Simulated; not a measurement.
# MnO2Te4, a composed functional: a self-consistent calculation at fixed positions

Program: an electronic-structure code (development build), plane waves with its own PAW datasets. The cell is a known structure type with other elements put in, then strained and with its atoms displaced. It was generated, and needn't be a real material.

## Input

Lengths are in Å, energies in eV and positions fractional. Keys for the starting density, mixing and convergence are left out.

```yaml
crystal:
  lattice:
    - [2.039039, 3.519219, -0.013269]
    - [-2.023675, 3.510349, -0.007561]
    - [-0.023081, -2.381033, 12.931677]
  atoms:
    - { symbol: Mn, position: [0.979896, 0.979813, 0.002581] }
    - { symbol: O, position: [0.417107, 0.393827, 0.286109] }
    - { symbol: O, position: [0.614641, 0.552381, 0.721912] }
    - { symbol: Te, position: [0.126201, 0.138315, 0.40074] }
    - { symbol: Te, position: [0.83906, 0.877152, 0.601674] }
    - { symbol: Te, position: [0.268872, 0.304164, 0.88235] }
    - { symbol: Te, position: [0.692259, 0.689615, 0.115162] }
kpoints:
  mp_grid: { grid: [5, 5, 2], shift: [0.0, 0.5, 0.0] }
magnetization:
  spin_polarized: false
scf:
  occupations: { method: cold, width: 0.1955 }
  lower_state_search: "off"
hamiltonian:
  pseudopotentials: { kind: paw }
  xc: { exchange: rpw86, correlation: pbe }
basis:
  ecutwfc: 420
```

## Result

- Free energy: -33187.4968 eV per cell, -4741.0710 eV per atom (its zero depends on the PAW datasets)
- Energy extrapolated to zero smearing: -33187.5048 eV per cell
- Valence electrons: 91
- k-points at the start of the run: 26
- Spin: not polarised

Electrons near each atom are the smooth valence density's integral over a sphere (radii in Å: Mn 1.40, O 0.95, Te 1.40). The spheres may overlap, only waves up to 11 Å⁻¹ are summed, and the values aren't ionic charges.

| Atom | Electrons |
|---|---|
| Mn 1 | 14.26 |
| O 2 | 5.29 |
| O 3 | 5.29 |
| Te 4 | 13.66 |
| Te 5 | 13.67 |
| Te 6 | 13.89 |
| Te 7 | 13.93 |

Long-wave Fourier components of the smooth valence density, as its integral over the cell times exp(-iG·r), in electrons:

| h k l | d, Å | Re | Im |
|---|---|---|---|
| 0 0 1 | 12.925 | 10.3 | 0.19 |
| 0 0 2 | 6.462 | 14.6 | -0.01 |
| 0 0 3 | 4.308 | 11.8 | -1.54 |
| 1 0 0 | 3.508 | 11.3 | 2.98 |
| 1 1 -1 | 3.502 | 11.3 | 2.47 |
| 0 1 0 | 3.496 | 9.61 | -0.77 |
| 1 0 -1 | 3.471 | 0.25 | -0.97 |
| 0 1 -1 | 3.455 | -3.75 | 2.68 |
| 1 1 0 | 3.455 | -5.07 | 0.51 |
| 1 1 -2 | 3.311 | -0.25 | 2.73 |
| 1 0 1 | 3.306 | -2.64 | 0.98 |
| 0 1 1 | 3.300 | -4.14 | 2.12 |
| 0 0 4 | 3.231 | -18.1 | -1.46 |
| 1 0 -2 | 3.215 | -14.8 | -1.96 |

This state isn't known to be the ground state.
